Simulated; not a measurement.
# Sm6S8, PBE: a self-consistent calculation at fixed positions

Program: an electronic-structure code (development build), plane waves with its own PAW datasets. The cell is a known structure type with other elements put in, then strained and with its atoms displaced. It was generated, and needn't be a real material.

## Input

Lengths are in Å, energies in eV and positions fractional. Keys for the starting density, mixing and convergence are left out.

```yaml
crystal:
  lattice:
    - [-4.274327, 4.266011, 4.265701]
    - [4.264971, -4.265456, 4.255791]
    - [4.279966, 4.271095, -4.265146]
  atoms:
    - { symbol: Sm, position: [0.255251, 0.611452, 0.350468] }
    - { symbol: Sm, position: [0.388992, 0.255346, 0.604185] }
    - { symbol: Sm, position: [0.768789, 0.869965, 0.159941] }
    - { symbol: Sm, position: [0.127171, 0.729483, 0.827755] }
    - { symbol: Sm, position: [0.624517, 0.368659, 0.242755] }
    - { symbol: Sm, position: [0.827417, 0.11495, 0.762156] }
    - { symbol: S, position: [0.164707, 0.156292, 0.136966] }
    - { symbol: S, position: [0.85582, 0.493252, 0.970081] }
    - { symbol: S, position: [0.461639, 0.996426, 0.306108] }
    - { symbol: S, position: [0.005919, 0.811251, 0.471761] }
    - { symbol: S, position: [0.320963, 0.480697, 0.959278] }
    - { symbol: S, position: [0.625243, 0.6318, 0.676443] }
    - { symbol: S, position: [0.981351, 0.350271, 0.519942] }
    - { symbol: S, position: [0.494904, 0.021297, 0.810513] }
kpoints:
  mp_grid: { grid: [3, 3, 3], shift: [0.5, 0.0, 0.5] }
magnetization:
  spin_polarized: false
scf:
  occupations: { method: fermi_dirac }
  lower_state_search: "off"
hamiltonian:
  pseudopotentials: { kind: paw }
  xc: pbe
basis:
  ecutwfc: 420
```

## Result

- Free energy: -56683.7706 eV per cell, -4048.8408 eV per atom (its zero depends on the PAW datasets)
- Energy extrapolated to zero smearing: -56681.4371 eV per cell
- Valence electrons: 144
- k-points at the start of the run: 14
- Spin: not polarised

Electrons near each atom are the smooth valence density's integral over a sphere (radii in Å: Sm 1.40, S 1.32). The spheres may overlap, only waves up to 11 Å⁻¹ are summed, and the values aren't ionic charges.

| Atom | Electrons |
|---|---|
| Sm 1 | 13.66 |
| Sm 2 | 13.79 |
| Sm 3 | 13.65 |
| Sm 4 | 13.75 |
| Sm 5 | 13.66 |
| Sm 6 | 13.78 |
| S 7 | 5.36 |
| S 8 | 5.42 |
| S 9 | 5.39 |
| S 10 | 5.42 |
| S 11 | 5.34 |
| S 12 | 5.43 |
| S 13 | 5.43 |
| S 14 | 5.47 |

Long-wave Fourier components of the smooth valence density, as the integral over the cell of the density times exp(-iG·r), in electrons:

| h k l | d, Å | Re | Im |
|---|---|---|---|
| 0 0 1 | 6.043 | -2.38 | 0.46 |
| 1 0 -1 | 6.040 | 3.20 | 2.40 |
| 1 -1 0 | 6.035 | -4.99 | -2.49 |
| 1 0 0 | 6.032 | -2.95 | 0.64 |
| 0 1 -1 | 6.031 | -0.80 | 0.18 |
| 0 1 0 | 6.027 | -4.00 | -1.69 |
| 1 -1 -1 | 4.272 | 0.35 | 10.9 |
| 1 -1 1 | 4.269 | 0.02 | -4.50 |
| 1 1 -1 | 4.261 | 2.35 | -4.36 |
| 1 0 -2 | 3.490 | -8.27 | -23.9 |
| 2 -1 -1 | 3.487 | -9.51 | 29.9 |
| 0 1 -2 | 3.487 | 7.56 | 9.37 |
| 0 1 1 | 3.485 | 9.62 | 15.4 |
| 1 0 1 | 3.485 | 10.1 | 19.1 |

This state isn't known to be the ground state. Spin polarisation was switched off, and a magnetic state may lie much lower.
